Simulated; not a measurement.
# Al4Tb2Ge2Ni, PBE: a self-consistent calculation at fixed positions

Program: an electronic-structure code (development build), plane waves with its own PAW datasets. The cell is a slab in vacuum. It was generated, and needn't be a real material.

## Input

Lengths are in Å, energies in eV and positions fractional. Keys for the starting density, mixing and convergence are left out.

```yaml
crystal:
  lattice:
    - [4.178884, 0.0, 0.0]
    - [2.404748, 10.012271, 0.0]
    - [0.0, 0.0, 14.045041]
  atoms:
    - { symbol: Al, position: [0.49218, 0.876496, 0.082655] }
    - { symbol: Al, position: [0.019757, 0.940021, 0.256274] }
    - { symbol: Al, position: [0.433215, 0.144127, 0.051159] }
    - { symbol: Al, position: [0.862976, 0.21121, 0.189935] }
    - { symbol: Tb, position: [0.179951, 0.657846, 0.140391], spin: 6.0 }
    - { symbol: Tb, position: [0.854295, 0.379857, 0.018583], spin: 6.0 }
    - { symbol: Ge, position: [0.334469, 0.393061, 0.17313] }
    - { symbol: Ge, position: [0.613646, 0.756971, 0.27491] }
    - { symbol: Ni, position: [0.977056, 0.039566, 0.066887], spin: 2.0 }
kpoints:
  mp_grid: { grid: [5, 2, 1], shift: [0.0, 0.5, 0.0] }
magnetization:
  spin_polarized: true
scf:
  occupations: { method: fermi_dirac }
hamiltonian:
  pseudopotentials: { kind: paw }
  xc: pbe
basis:
  ecutwfc: 420
```

## Result

- Free energy: -36464.7123 eV per cell, -4051.6347 eV per atom (its zero depends on the PAW datasets)
- Energy extrapolated to zero smearing: -36464.4429 eV per cell
- Valence electrons: 96
- k-points at the start of the run: 5
- Spin: collinear
- Total spin moment of the cell: about 12.2 μB

Electrons near each atom are the smooth valence density's integral over a sphere (radii in Å: Al 1.40, Tb 1.40, Ge 1.40, Ni 1.38). The spheres may overlap, only waves up to 11 Å⁻¹ are summed, and the values aren't ionic charges. The spin moments are the program's own, from other spheres that don't overlap.

| Atom | Electrons | Spin moment, μB |
|---|---|---|
| Al 1 | 1.93 | -0.01 |
| Al 2 | 1.74 | 0.00 |
| Al 3 | 2.15 | 0.01 |
| Al 4 | 1.99 | 0.00 |
| Tb 5 | 16.77 | 5.82 |
| Tb 6 | 16.74 | 5.74 |
| Ge 7 | 12.96 | -0.01 |
| Ge 8 | 12.74 | 0.01 |
| Ni 9 | 17.69 | 0.03 |

Long-wave Fourier components of the smooth valence density, as its integral over the cell times exp(-iG·r), in electrons:

| h k l | d, Å | Re | Im |
|---|---|---|---|
| 0 0 1 | 14.045 | 56.4 | -57.1 |
| 0 1 0 | 10.012 | -9.15 | 1.73 |
| 0 1 1 | 8.153 | 7.72 | -6.91 |
| 0 1 -1 | 8.153 | -17.8 | -20.2 |
| 0 0 2 | 7.022 | 4.05 | -44.7 |
| 0 1 2 | 5.749 | 1.90 | -17.8 |
| 0 1 -2 | 5.749 | 9.47 | -29.0 |
| 0 2 0 | 5.006 | -1.01 | 6.64 |
| 0 2 1 | 4.715 | 12.0 | 12.2 |
| 0 2 -1 | 4.715 | 11.9 | -4.27 |
| 0 0 3 | 4.682 | -1.02 | -16.4 |
| 0 1 3 | 4.241 | 0.30 | -16.0 |
| 0 1 -3 | 4.241 | 21.8 | -0.49 |
| 1 1 0 | 4.115 | 15.1 | -1.15 |

This state isn't known to be the ground state. An open f shell has many self-consistent states, and a run often ends in a higher one.
